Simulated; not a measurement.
# Ge2Hf2O8, PBE: a self-consistent calculation at fixed positions

Program: an electronic-structure code (development build), plane waves with its own PAW datasets. The cell is disordered. It was generated, and needn't be a real material.

## Input

Lengths are in Å, energies in eV and positions fractional. Keys for the starting density, mixing and convergence are left out.

```yaml
crystal:
  lattice:
    - [5.047568, 0.933236, -0.981505]
    - [0.843228, 4.094132, -0.914498]
    - [-0.661207, 0.848857, 6.820391]
  atoms:
    - { symbol: Ge, position: [0.292334, 0.258303, 0.504591] }
    - { symbol: Ge, position: [0.895686, 0.116542, 0.279495] }
    - { symbol: Hf, position: [0.293465, 0.50623, 0.139833] }
    - { symbol: Hf, position: [0.732076, 0.286205, 0.845717] }
    - { symbol: O, position: [0.728331, 0.655548, 0.248996] }
    - { symbol: O, position: [0.223359, 0.270458, 0.795933] }
    - { symbol: O, position: [0.760447, 0.808851, 0.034528] }
    - { symbol: O, position: [0.131795, 0.741844, 0.795529] }
    - { symbol: O, position: [0.740602, 0.940738, 0.484265] }
    - { symbol: O, position: [0.91794, 0.546137, 0.634208] }
    - { symbol: O, position: [0.596907, 0.623842, 0.455078] }
    - { symbol: O, position: [0.441471, 0.870891, 0.718725] }
kpoints:
  mp_grid: { grid: [4, 5, 3], shift: [0.5, 0.5, 0.5] }
magnetization:
  spin_polarized: false
scf:
  occupations: { method: fermi_dirac, width: 0.0122 }
  lower_state_search: "off"
hamiltonian:
  pseudopotentials: { kind: paw }
  xc: pbe
basis:
  ecutwfc: 420
```

## Result

- Free energy: -44548.4358 eV per cell, -3712.3697 eV per atom (its zero depends on the PAW datasets)
- Energy extrapolated to zero smearing: -44548.4342 eV per cell
- Valence electrons: 128
- k-points at the start of the run: 30
- Spin: not polarised

Electrons near each atom are the smooth valence density's integral over a sphere (radii in Å: Ge 1.40, Hf 1.40, O 0.95). The spheres may overlap, only waves up to 11 Å⁻¹ are summed, and the values aren't ionic charges.

| Atom | Electrons |
|---|---|
| Ge 1 | 13.05 |
| Ge 2 | 13.13 |
| Hf 3 | 23.70 |
| Hf 4 | 23.58 |
| O 5 | 5.51 |
| O 6 | 5.55 |
| O 7 | 5.56 |
| O 8 | 5.47 |
| O 9 | 5.51 |
| O 10 | 5.50 |
| O 11 | 5.51 |
| O 12 | 5.50 |

Long-wave Fourier components of the smooth valence density, as the integral over the cell of the density times exp(-iG·r), in electrons:

| h k l | d, Å | Re | Im |
|---|---|---|---|
| 0 0 1 | 6.674 | 6.13 | 0.70 |
| 1 0 0 | 4.656 | -2.92 | 6.81 |
| 1 0 -1 | 4.317 | 9.73 | 3.96 |
| 0 1 0 | 3.919 | -18.8 | -17.7 |
| 1 1 0 | 3.815 | 9.06 | 15.3 |
| 1 1 -1 | 3.641 | 9.01 | 13.5 |
| 1 0 1 | 3.461 | -7.96 | -0.05 |
| 0 1 -1 | 3.396 | -22.9 | -5.53 |
| 0 1 1 | 3.364 | -2.16 | 4.89 |
| 0 0 2 | 3.337 | -13.8 | 2.23 |
| 1 0 -2 | 3.070 | 19.7 | -7.83 |
| 1 1 1 | 3.058 | 32.7 | 9.25 |
| 1 1 -2 | 2.806 | -38.5 | -12.2 |
| 0 1 -2 | 2.554 | -17.4 | -12.2 |

This state isn't known to be the ground state.
